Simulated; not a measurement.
# BeRh, PBE: a self-consistent calculation at fixed positions

Program: an electronic-structure code (development build), plane waves with its own PAW datasets. The cell is a known structure type with other elements put in, at an estimated volume. It was generated, and needn't be a real material.

## Input

Lengths are in Å, energies in eV and positions fractional. Keys for the starting density, mixing and convergence are left out.

```yaml
crystal:
  lattice:
    - [2.683436, 0.0, 0.0]
    - [0.0, 2.683436, 0.0]
    - [0.0, 0.0, 2.683436]
  atoms:
    - { symbol: Be, position: [0.0, 0.0, 0.0] }
    - { symbol: Rh, position: [0.5, 0.5, 0.5] }
kpoints:
  mp_grid: { grid: [7, 7, 7], shift: [0.5, 0.5, 0.5] }
magnetization:
  spin_polarized: false
scf:
  occupations: { method: gaussian, width: 0.2391 }
  lower_state_search: "off"
hamiltonian:
  pseudopotentials: { kind: paw }
  xc: pbe
basis:
  ecutwfc: 420
```

## Result

- Free energy: -6496.6494 eV per cell, -3248.3247 eV per atom (its zero depends on the PAW datasets)
- Energy extrapolated to zero smearing: -6496.6250 eV per cell
- Valence electrons: 19
- k-points at the start of the run: 20
- Spin: not polarised

Electrons near each atom are the smooth valence density's integral over a sphere (radii in Å: Be 1.31, Rh 1.40). The spheres may overlap, only waves up to 11 Å⁻¹ are summed, and the values aren't ionic charges.

| Atom | Electrons |
|---|---|
| Be 1 | 2.83 |
| Rh 2 | 16.82 |

Long-wave Fourier components of the smooth valence density, as its integral over the cell times exp(-iG·r), in electrons:

| h k l | d, Å | Re | Im |
|---|---|---|---|
| 0 0 1 | 2.683 | -9.21 | 0.00 |
| 0 1 0 | 2.683 | -9.21 | 0.00 |
| 1 0 0 | 2.683 | -9.21 | 0.00 |
| 0 1 1 | 1.897 | 6.11 | 0.00 |
| 0 1 -1 | 1.897 | 6.11 | 0.00 |
| 1 0 1 | 1.897 | 6.11 | 0.00 |
| 1 0 -1 | 1.897 | 6.11 | 0.00 |
| 1 1 0 | 1.897 | 6.11 | 0.00 |
| 1 -1 0 | 1.897 | 6.11 | 0.00 |
| 1 1 1 | 1.549 | -4.17 | 0.00 |
| 1 1 -1 | 1.549 | -4.17 | 0.00 |
| 1 -1 1 | 1.549 | -4.17 | 0.00 |
| 1 -1 -1 | 1.549 | -4.17 | 0.00 |
| 0 0 2 | 1.342 | 2.68 | 0.00 |

This state isn't known to be the ground state.
